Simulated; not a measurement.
# Ho4Mo2Si4C2, r2SCAN +U: a self-consistent calculation at fixed positions

Program: an electronic-structure code (development build), plane waves with its own PAW datasets. The cell is a known structure type with other elements put in, at an estimated volume. It was generated, and needn't be a real material.

## Input

Lengths are in Å, energies in eV and positions fractional. Keys for the starting density, mixing and convergence are left out.

```yaml
crystal:
  lattice:
    - [7.005461, 0.0, 0.0]
    - [0.0, 7.005461, 0.0]
    - [0.0, 0.0, 4.228165]
  atoms:
    - { symbol: Ho, position: [0.17653, 0.67653, 0.5] }
    - { symbol: Ho, position: [0.32347, 0.17653, 0.5] }
    - { symbol: Ho, position: [0.82347, 0.32347, 0.5] }
    - { symbol: Ho, position: [0.67653, 0.82347, 0.5] }
    - { symbol: Mo, position: [0.0, 0.0, 0.0] }
    - { symbol: Mo, position: [0.5, 0.5, 0.0] }
    - { symbol: Si, position: [0.62546, 0.12546, 0.0] }
    - { symbol: Si, position: [0.87454, 0.62546, 0.0] }
    - { symbol: Si, position: [0.37454, 0.87454, 0.0] }
    - { symbol: Si, position: [0.12546, 0.37454, 0.0] }
    - { symbol: C, position: [0.0, 0.0, 0.5] }
    - { symbol: C, position: [0.5, 0.5, 0.5] }
kpoints:
  mp_grid: { grid: [3, 3, 4], shift: [0.5, 0.5, 0.5] }
magnetization:
  spin_polarized: false
scf:
  occupations: { method: fermi_dirac, width: 0.0127 }
hamiltonian:
  pseudopotentials: { kind: paw }
  xc: r2scan
  hubbard:
    projectors: all-electron-ortho-atomic
    sites:
      - { species: Ho, l: f, u_eff: 6.85 }
      - { species: Mo, l: d, u_eff: 0.73 }
basis:
  ecutwfc: 500
```

## Result

- Free energy: -58305.9865 eV per cell, -4858.8322 eV per atom (its zero depends on the PAW datasets)
- Energy extrapolated to zero smearing: -58305.9865 eV per cell
- Valence electrons: 136
- k-points at the start of the run: 18 (the crystal's symmetry wasn't imposed)
- Spin: not polarised

Electrons near each atom are the smooth valence density's integral over a sphere (radii in Å: Ho 1.40, Mo 1.40, Si 1.40, C 1.06). The spheres may overlap, only waves up to 11 Å⁻¹ are summed, and the values aren't ionic charges.

| Atom | Electrons |
|---|---|
| Ho 1 | 18.88 |
| Ho 2 | 18.88 |
| Ho 3 | 18.88 |
| Ho 4 | 18.88 |
| Mo 5 | 12.70 |
| Mo 6 | 12.70 |
| Si 7 | 3.46 |
| Si 8 | 3.46 |
| Si 9 | 3.47 |
| Si 10 | 3.47 |
| C 11 | 3.78 |
| C 12 | 3.78 |

Eigenvalues of the Hubbard occupation matrices (for one spin):

- Ho 1 4f: 0.01 0.04 1.00 1.00 1.00 1.00 1.00
- Ho 2 4f: 0.01 0.03 1.00 1.00 1.00 1.00 1.00
- Ho 3 4f: 0.01 0.04 1.00 1.00 1.00 1.00 1.00
- Ho 4 4f: 0.01 0.04 1.00 1.00 1.00 1.00 1.00
- Mo 5 4d: 0.41 0.41 0.49 0.52 0.70
- Mo 6 4d: 0.41 0.41 0.49 0.52 0.70

Long-wave Fourier components of the smooth valence density, as its integral over the cell times exp(-iG·r), in electrons:

| h k l | d, Å | Re | Im |
|---|---|---|---|
| 1 1 0 | 4.954 | 9.92 | 0.00 |
| 1 -1 0 | 4.954 | 9.93 | 0.00 |
| 0 0 1 | 4.228 | -42.4 | 0.01 |
| 0 2 0 | 3.503 | -12.5 | 0.00 |
| 2 0 0 | 3.503 | -12.5 | 0.00 |
| 1 1 1 | 3.216 | 19.9 | -0.01 |
| 1 1 -1 | 3.216 | 19.9 | 0.00 |
| 1 -1 1 | 3.216 | 19.9 | 0.00 |
| 1 -1 -1 | 3.216 | 19.9 | -0.02 |
| 1 2 0 | 3.133 | -35.9 | 0.01 |
| 1 -2 0 | 3.133 | 35.9 | 0.01 |
| 2 1 0 | 3.133 | 35.9 | 0.01 |
| 2 -1 0 | 3.133 | -35.9 | -0.01 |
| 0 2 1 | 2.697 | 39.2 | -0.02 |

A later search on this cell and these settings reached a state 1.3 meV per atom lower, so the state above isn't the ground state.
